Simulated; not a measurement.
# ReCl6Rb2, PBE: a self-consistent calculation at fixed positions

Program: an electronic-structure code (development build), plane waves with its own PAW datasets. The cell is a slab in vacuum. It was generated, and needn't be a real material.

## Input

Lengths are in Å, energies in eV and positions fractional. Keys for the starting density, mixing and convergence are left out.

```yaml
crystal:
  lattice:
    - [6.861746, 0.0, 0.0]
    - [-0.046299, -5.361891, 0.0]
    - [0.0, 0.0, 19.81621462]
  atoms:
    - { symbol: Re, position: [0.249794, 0.989642, 0.50529467] }
    - { symbol: Cl, position: [0.452918, 0.220184, 0.4552132] }
    - { symbol: Cl, position: [0.232267, 0.172215, 0.59732005] }
    - { symbol: Cl, position: [0.044012, 0.237671, 0.45923844] }
    - { symbol: Cl, position: [0.477289, 0.767073, 0.52594709] }
    - { symbol: Cl, position: [0.269074, 0.801587, 0.40267995] }
    - { symbol: Cl, position: [0.036834, 0.772831, 0.54795489] }
    - { symbol: Rb, position: [0.74424, 0.323444, 0.59671506] }
    - { symbol: Rb, position: [0.745651, 0.670922, 0.40288969] }
kpoints:
  mp_grid: { grid: [3, 4, 1], shift: [0.0, 0.5, 0.0] }
magnetization:
  spin_polarized: false
scf:
  occupations: { method: fermi_dirac }
hamiltonian:
  pseudopotentials: { kind: paw }
  xc: pbe
basis:
  ecutwfc: 420
efield:
  axis: 3
  dipole_correction: true
```

## Result

- Free energy: -23884.4951 eV per cell, -2653.8328 eV per atom (its zero depends on the PAW datasets)
- Energy extrapolated to zero smearing: -23884.3559 eV per cell
- Valence electrons: 75
- k-points at the start of the run: 6
- Spin: not polarised

Electrons near each atom are the smooth valence density's integral over a sphere (radii in Å: Re 1.40, Cl 1.28, Rb 1.40). The spheres may overlap, only waves up to 11 Å⁻¹ are summed, and the values aren't ionic charges.

| Atom | Electrons |
|---|---|
| Re 1 | 15.28 |
| Cl 2 | 6.54 |
| Cl 3 | 6.54 |
| Cl 4 | 6.46 |
| Cl 5 | 6.65 |
| Cl 6 | 6.38 |
| Cl 7 | 6.60 |
| Rb 8 | 7.44 |
| Rb 9 | 7.44 |

Long-wave Fourier components of the smooth valence density, as its integral over the cell times exp(-iG·r), in electrons:

| h k l | d, Å | Re | Im |
|---|---|---|---|
| 0 0 1 | 19.816 | -67.2 | -0.06 |
| 0 0 2 | 9.908 | 47.4 | 0.05 |
| 1 0 0 | 6.862 | -0.55 | -16.7 |
| 0 0 3 | 6.605 | -23.7 | 0.09 |
| 1 0 1 | 6.484 | 0.66 | 18.2 |
| 1 0 -1 | 6.484 | 0.56 | 14.8 |
| 1 0 2 | 5.641 | -0.90 | -18.8 |
| 1 0 -2 | 5.641 | -0.65 | -13.1 |
| 0 1 0 | 5.362 | 13.3 | 1.07 |
| 0 1 1 | 5.176 | -6.25 | -0.12 |
| 0 1 -1 | 5.176 | -20.3 | -2.00 |
| 0 0 4 | 4.954 | 4.70 | -0.37 |
| 1 0 3 | 4.759 | 1.29 | 18.0 |
| 1 0 -3 | 4.759 | 0.79 | 12.0 |

This state isn't known to be the ground state.
